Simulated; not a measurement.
# Nb2I2Cl2, HSE06: a self-consistent calculation at fixed positions

Program: an electronic-structure code (development build), plane waves with its own PAW datasets. The cell is a known structure type with other elements put in, at an estimated volume. It was generated, and needn't be a real material.

## Input

Lengths are in Å, energies in eV and positions fractional. Keys for the starting density, mixing and convergence are left out.

```yaml
crystal:
  lattice:
    - [4.551741, 0.0, 0.0]
    - [0.0, 4.551741, 0.0]
    - [0.0, 0.0, 7.606126]
  atoms:
    - { symbol: Nb, position: [0.0, 0.5, 0.178], spin: 1.0 }
    - { symbol: Nb, position: [0.5, 0.0, 0.822], spin: 1.0 }
    - { symbol: I, position: [0.0, 0.0, 0.0], spin: 0.0 }
    - { symbol: I, position: [0.5, 0.5, 0.0], spin: 0.0 }
    - { symbol: Cl, position: [0.0, 0.5, 0.635], spin: 0.0 }
    - { symbol: Cl, position: [0.5, 0.0, 0.365], spin: 0.0 }
kpoints:
  mp_grid: { grid: [4, 4, 3], shift: [0, 0, 0] }
magnetization:
  spin_polarized: true
scf:
  occupations: { method: fermi_dirac, width: 0.0662 }
hamiltonian:
  pseudopotentials: { kind: paw }
  xc: hse06
basis:
  ecutwfc: 420
```

## Result

- Free energy: -26300.9287 eV per cell, -4383.4881 eV per atom (its zero depends on the PAW datasets)
- Energy extrapolated to zero smearing: -26300.9059 eV per cell
- Valence electrons: 74
- k-points at the start of the run: 12
- Spin: collinear
- Total spin moment of the cell: about 5.9 μB

Electrons near each atom are the smooth valence density's integral over a sphere (radii in Å: Nb 1.40, I 1.40, Cl 1.28). The spheres may overlap, only waves up to 11 Å⁻¹ are summed, and the values aren't ionic charges. The spin moments are the program's own, from other spheres that don't overlap.

| Atom | Electrons | Spin moment, μB |
|---|---|---|
| Nb 1 | 11.40 | 1.89 |
| Nb 2 | 11.40 | 1.89 |
| I 3 | 15.47 | -0.02 |
| I 4 | 15.47 | -0.02 |
| Cl 5 | 6.15 | 0.08 |
| Cl 6 | 6.15 | 0.08 |

Long-wave Fourier components of the smooth valence density, as its integral over the cell times exp(-iG·r), in electrons:

| h k l | d, Å | Re | Im |
|---|---|---|---|
| 0 0 1 | 7.606 | 32.4 | 0.00 |
| 0 1 1 | 3.906 | 0.00 | 8.13 |
| 0 1 -1 | 3.906 | 0.00 | -8.13 |
| 1 0 1 | 3.906 | 0.00 | -8.13 |
| 1 0 -1 | 3.906 | 0.00 | 8.13 |
| 0 0 2 | 3.803 | 12.8 | 0.00 |
| 1 1 0 | 3.219 | -1.03 | 0.00 |
| 1 -1 0 | 3.219 | -1.03 | 0.00 |
| 1 1 1 | 2.964 | 18.4 | 0.00 |
| 1 1 -1 | 2.964 | 18.4 | 0.00 |
| 1 -1 1 | 2.964 | 18.4 | 0.00 |
| 1 -1 -1 | 2.964 | 18.4 | 0.00 |
| 0 1 2 | 2.918 | 0.00 | 17.5 |
| 0 1 -2 | 2.918 | 0.00 | -17.5 |

This state isn't known to be the ground state.
